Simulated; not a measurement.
# Dy4TlGe4Ni2, PBE: a self-consistent calculation at fixed positions

Program: an electronic-structure code (development build), plane waves with its own PAW datasets. The cell is a known structure type with other elements put in, then strained and with its atoms displaced. It was generated, and needn't be a real material.

## Input

Lengths are in Å, energies in eV and positions fractional. Keys for the starting density, mixing and convergence are left out.

```yaml
crystal:
  lattice:
    - [0.076239, 4.397865, -0.002464]
    - [7.73285, -2.059723, 0.132076]
    - [2.14232, 0.044282, -6.745073]
  atoms:
    - { symbol: Dy, position: [0.37946, 0.82091, 0.378044] }
    - { symbol: Dy, position: [0.573671, 0.176693, 0.605797] }
    - { symbol: Dy, position: [0.3303, 0.679183, 0.964347] }
    - { symbol: Dy, position: [0.640658, 0.301826, 0.076151] }
    - { symbol: Tl, position: [0.023343, 0.998328, 0.008181] }
    - { symbol: Ge, position: [0.216114, 0.403612, 0.733747] }
    - { symbol: Ge, position: [0.820752, 0.572754, 0.274967] }
    - { symbol: Ge, position: [0.038479, 0.118813, 0.346103] }
    - { symbol: Ge, position: [0.939171, 0.867154, 0.656826] }
    - { symbol: Ni, position: [0.19947, 0.455191, 0.352191] }
    - { symbol: Ni, position: [0.815098, 0.607211, 0.608911] }
kpoints:
  mp_grid: { grid: [4, 3, 3], shift: [0.5, 0.5, 0.5] }
magnetization:
  spin_polarized: false
scf:
  occupations: { method: fermi_dirac }
  lower_state_search: "off"
hamiltonian:
  pseudopotentials: { kind: paw }
  xc: pbe
basis:
  ecutwfc: 420
```

## Result

- Free energy: -82717.0115 eV per cell, -7519.7283 eV per atom (its zero depends on the PAW datasets)
- Energy extrapolated to zero smearing: -82715.4586 eV per cell
- Valence electrons: 185
- k-points at the start of the run: 18
- Spin: not polarised

Electrons near each atom are the smooth valence density's integral over a sphere (radii in Å: Dy 1.40, Tl 1.40, Ge 1.40, Ni 1.38). The spheres may overlap, only waves up to 11 Å⁻¹ are summed, and the values aren't ionic charges.

| Atom | Electrons |
|---|---|
| Dy 1 | 17.94 |
| Dy 2 | 17.89 |
| Dy 3 | 17.92 |
| Dy 4 | 17.90 |
| Tl 5 | 11.37 |
| Ge 6 | 12.90 |
| Ge 7 | 13.32 |
| Ge 8 | 13.11 |
| Ge 9 | 13.26 |
| Ni 10 | 17.85 |
| Ni 11 | 17.75 |

Long-wave Fourier components of the smooth valence density, as its integral over the cell times exp(-iG·r), in electrons:

| h k l | d, Å | Re | Im |
|---|---|---|---|
| 0 1 0 | 7.443 | -20.1 | 4.50 |
| 0 0 1 | 6.780 | -23.4 | -8.87 |
| 0 1 1 | 5.928 | -3.33 | 0.81 |
| 0 1 -1 | 4.421 | 3.26 | -8.37 |
| 1 0 0 | 4.254 | 6.93 | -6.54 |
| 1 -1 0 | 4.178 | -6.46 | -5.53 |
| 1 0 1 | 3.748 | -17.0 | -5.99 |
| 0 2 1 | 3.746 | -8.00 | -3.63 |
| 0 2 0 | 3.721 | -3.95 | -7.65 |
| 1 -1 -1 | 3.689 | -11.1 | -5.77 |
| 0 1 2 | 3.485 | -1.58 | 2.78 |
| 1 0 -1 | 3.475 | -0.57 | -3.72 |
| 1 -1 1 | 3.439 | 7.14 | 15.1 |
| 0 0 2 | 3.390 | 2.89 | -4.76 |

This state isn't known to be the ground state.
